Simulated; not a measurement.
# S2O8Zn, PBE: a self-consistent calculation at fixed positions

Program: an electronic-structure code (development build), plane waves with its own PAW datasets. The cell is a stack of two films. It was generated, and needn't be a real material.

## Input

Lengths are in Å, energies in eV and positions fractional. Keys for the starting density, mixing and convergence are left out.

```yaml
crystal:
  lattice:
    - [5.074168, 0.009559, -0.004383]
    - [2.545362, 4.40534, 0.000978]
    - [-0.007703, 0.006433, 8.89991]
  atoms:
    - { symbol: S, position: [0.615785, 0.38191, 0.209732] }
    - { symbol: O, position: [0.457884, 0.202631, 0.159998] }
    - { symbol: O, position: [0.62005, 0.371912, 0.385029] }
    - { symbol: O, position: [0.941534, 0.221564, 0.144604] }
    - { symbol: O, position: [0.454, 0.696357, 0.157415] }
    - { symbol: Zn, position: [0.288228, 0.013526, 0.090257] }
    - { symbol: O, position: [0.50073, 0.489104, 0.867859] }
    - { symbol: O, position: [0.992406, 0.534099, 0.871182] }
    - { symbol: O, position: [0.33158, 0.353207, 0.650467] }
    - { symbol: O, position: [0.469455, 0.045023, 0.873494] }
    - { symbol: S, position: [0.320271, 0.354294, 0.800513] }
kpoints:
  mp_grid: { grid: [4, 4, 2], shift: [0.0, 0.0, 0.5] }
magnetization:
  spin_polarized: false
scf:
  occupations: { method: fermi_dirac, width: 0.0628 }
  lower_state_search: "off"
hamiltonian:
  pseudopotentials: { kind: paw }
  xc: pbe
basis:
  ecutwfc: 420
```

## Result

- Free energy: -9648.2500 eV per cell, -877.1136 eV per atom (its zero depends on the PAW datasets)
- Energy extrapolated to zero smearing: -9648.1651 eV per cell
- Valence electrons: 72
- k-points at the start of the run: 16
- Spin: not polarised

Electrons near each atom are the smooth valence density's integral over a sphere (radii in Å: S 1.32, O 0.95, Zn 1.40). The spheres may overlap, only waves up to 11 Å⁻¹ are summed, and the values aren't ionic charges.

| Atom | Electrons |
|---|---|
| S 1 | 9.19 |
| O 2 | 5.96 |
| O 3 | 5.66 |
| O 4 | 6.04 |
| O 5 | 6.24 |
| Zn 6 | 14.47 |
| O 7 | 5.72 |
| O 8 | 5.64 |
| O 9 | 6.05 |
| O 10 | 5.80 |
| S 11 | 10.22 |

Long-wave Fourier components of the smooth valence density, as its integral over the cell times exp(-iG·r), in electrons:

| h k l | d, Å | Re | Im |
|---|---|---|---|
| 0 0 1 | 8.900 | 26.5 | -6.95 |
| 0 0 2 | 4.450 | -9.34 | -7.27 |
| 1 1 0 | 4.403 | -0.20 | -3.50 |
| 0 1 0 | 4.401 | -6.55 | -20.1 |
| 1 0 0 | 4.389 | -23.3 | -13.0 |
| 1 1 -1 | 3.948 | 8.94 | 2.69 |
| 0 1 1 | 3.947 | 5.26 | -9.65 |
| 1 1 1 | 3.945 | -22.0 | -24.7 |
| 0 1 -1 | 3.942 | 10.9 | 8.71 |
| 1 0 -1 | 3.940 | -9.91 | -12.4 |
| 1 0 1 | 3.933 | 0.93 | -5.45 |
| 0 1 2 | 3.131 | 2.90 | -8.73 |
| 1 1 -2 | 3.131 | 8.07 | -5.59 |
| 1 1 2 | 3.129 | -11.9 | -5.87 |

This state isn't known to be the ground state.
